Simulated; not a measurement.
# Si4Ta4Rh4, PBE: a self-consistent calculation at fixed positions

Program: an electronic-structure code (development build), plane waves with its own PAW datasets. The cell matches entry 1522285 of the Crystallography Open Database, at 1.017 times its volume per atom.

## Input

Lengths are in Å, energies in eV and positions fractional. Keys for the starting density, mixing and convergence are left out.

```yaml
crystal:
  lattice:
    - [6.402386, 0.0, 0.0]
    - [0.0, 3.768417, 0.0]
    - [0.0, 0.0, 7.339713]
  atoms:
    - { symbol: Si, position: [0.7788, 0.25, 0.6345] }
    - { symbol: Si, position: [0.7212, 0.75, 0.1345] }
    - { symbol: Si, position: [0.2788, 0.25, 0.8655] }
    - { symbol: Si, position: [0.2212, 0.75, 0.3655] }
    - { symbol: Ta, position: [0.0263, 0.25, 0.1728] }
    - { symbol: Ta, position: [0.4737, 0.75, 0.6728] }
    - { symbol: Ta, position: [0.5263, 0.25, 0.3272] }
    - { symbol: Ta, position: [0.9737, 0.75, 0.8272] }
    - { symbol: Rh, position: [0.1473, 0.25, 0.5659] }
    - { symbol: Rh, position: [0.3527, 0.75, 0.0659] }
    - { symbol: Rh, position: [0.6473, 0.25, 0.9341] }
    - { symbol: Rh, position: [0.8527, 0.75, 0.4341] }
kpoints:
  mp_grid: { grid: [3, 5, 3], shift: [0.5, 0.0, 0.0] }
magnetization:
  spin_polarized: false
scf:
  occupations: { method: fermi_dirac }
  lower_state_search: "off"
hamiltonian:
  pseudopotentials: { kind: paw }
  xc: pbe
basis:
  ecutwfc: 420
```

## Result

- Free energy: -67893.6521 eV per cell, -5657.8043 eV per atom (its zero depends on the PAW datasets)
- Energy extrapolated to zero smearing: -67893.5897 eV per cell
- Valence electrons: 136
- k-points at the start of the run: 12
- Spin: not polarised

Electrons near each atom are the smooth valence density's integral over a sphere (radii in Å: Si 1.40, Ta 1.40, Rh 1.40). The spheres may overlap, only waves up to 11 Å⁻¹ are summed, and the values aren't ionic charges.

| Atom | Electrons |
|---|---|
| Si 1 | 4.12 |
| Si 2 | 4.12 |
| Si 3 | 4.12 |
| Si 4 | 4.12 |
| Ta 5 | 11.15 |
| Ta 6 | 11.15 |
| Ta 7 | 11.15 |
| Ta 8 | 11.15 |
| Rh 9 | 16.70 |
| Rh 10 | 16.70 |
| Rh 11 | 16.70 |
| Rh 12 | 16.70 |

Long-wave Fourier components of the smooth valence density, as its integral over the cell times exp(-iG·r), in electrons:

| h k l | d, Å | Re | Im |
|---|---|---|---|
| 1 0 1 | 4.825 | -14.2 | 0.00 |
| 1 0 -1 | 4.825 | -14.2 | 0.00 |
| 0 0 2 | 3.670 | 14.5 | 0.00 |
| 0 1 1 | 3.352 | -2.91 | 0.00 |
| 0 1 -1 | 3.352 | 2.91 | 0.00 |
| 2 0 0 | 3.201 | 9.17 | 0.00 |
| 1 0 2 | 3.184 | -25.2 | 0.00 |
| 1 0 -2 | 3.184 | 25.2 | 0.00 |
| 1 1 1 | 2.970 | 26.3 | 0.00 |
| 1 1 -1 | 2.970 | 26.3 | 0.00 |
| 1 -1 1 | 2.970 | -26.3 | 0.00 |
| 1 -1 -1 | 2.970 | -26.3 | 0.00 |
| 2 0 1 | 2.934 | 7.88 | 0.00 |
| 2 0 -1 | 2.934 | -7.88 | 0.00 |

This state isn't known to be the ground state.
